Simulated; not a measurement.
# Cl4Fe8, RPBE: a self-consistent calculation at fixed positions

Program: an electronic-structure code (development build), plane waves with its own PAW datasets. The cell is a known structure type with other elements put in, then strained and with its atoms displaced. It was generated, and needn't be a real material.

## Input

Lengths are in Å, energies in eV and positions fractional. Keys for the starting density, mixing and convergence are left out.

```yaml
crystal:
  lattice:
    - [2.677278, 4.629562, 1.9e-05]
    - [-2.679104, 4.630616, 0.000777]
    - [-0.001235, 0.00075, 8.749632]
  atoms:
    - { symbol: Cl, position: [0.324139, 0.324993, 0.071169] }
    - { symbol: Cl, position: [0.663633, 0.673896, 0.572751] }
    - { symbol: Cl, position: [0.33705, 0.328314, 0.428] }
    - { symbol: Cl, position: [0.679196, 0.661, 0.931427] }
    - { symbol: Fe, position: [0.832319, 0.846248, 0.250833] }
    - { symbol: Fe, position: [0.162785, 0.669607, 0.743685] }
    - { symbol: Fe, position: [0.324023, 0.849601, 0.250393] }
    - { symbol: Fe, position: [0.168691, 0.163157, 0.753814] }
    - { symbol: Fe, position: [0.8283, 0.339602, 0.251046] }
    - { symbol: Fe, position: [0.658144, 0.162506, 0.755484] }
    - { symbol: Fe, position: [0.996378, 0.010195, 0.006813] }
    - { symbol: Fe, position: [0.004178, 0.993645, 0.50424] }
kpoints:
  mp_grid: { grid: [4, 4, 2], shift: [0.5, 0.5, 0.0] }
magnetization:
  spin_polarized: false
scf:
  occupations: { method: fermi_dirac }
  lower_state_search: "off"
hamiltonian:
  pseudopotentials: { kind: paw }
  xc: rpbe
basis:
  ecutwfc: 420
```

## Result

- Free energy: -40197.5887 eV per cell, -3349.7991 eV per atom (its zero depends on the PAW datasets)
- Energy extrapolated to zero smearing: -40196.7970 eV per cell
- Valence electrons: 156
- k-points at the start of the run: 16
- Spin: not polarised

Electrons near each atom are the smooth valence density's integral over a sphere (radii in Å: Cl 1.28, Fe 1.40). The spheres may overlap, only waves up to 11 Å⁻¹ are summed, and the values aren't ionic charges.

| Atom | Electrons |
|---|---|
| Cl 1 | 6.07 |
| Cl 2 | 6.07 |
| Cl 3 | 6.07 |
| Cl 4 | 6.07 |
| Fe 5 | 15.20 |
| Fe 6 | 15.18 |
| Fe 7 | 15.20 |
| Fe 8 | 15.18 |
| Fe 9 | 15.18 |
| Fe 10 | 15.16 |
| Fe 11 | 15.18 |
| Fe 12 | 15.18 |

Long-wave Fourier components of the smooth valence density, as its integral over the cell times exp(-iG·r), in electrons:

| h k l | d, Å | Re | Im |
|---|---|---|---|
| 0 0 1 | 8.750 | 0.15 | -0.34 |
| 0 1 0 | 4.637 | 33.4 | -1.13 |
| 1 0 0 | 4.636 | 30.8 | -0.42 |
| 1 1 0 | 4.630 | 29.2 | 0.10 |
| 0 0 2 | 4.375 | -41.0 | -1.14 |
| 0 1 1 | 4.098 | 14.2 | -3.80 |
| 0 1 -1 | 4.097 | -13.5 | -1.51 |
| 1 0 -1 | 4.097 | -15.4 | 2.05 |
| 1 0 1 | 4.096 | 15.8 | 0.28 |
| 1 1 1 | 4.093 | -16.7 | -2.54 |
| 1 1 -1 | 4.092 | 15.3 | 0.05 |
| 0 1 2 | 3.183 | 6.96 | -0.43 |
| 1 0 -2 | 3.182 | 8.46 | 2.51 |
| 0 1 -2 | 3.182 | 2.68 | 0.88 |

This state isn't known to be the ground state.
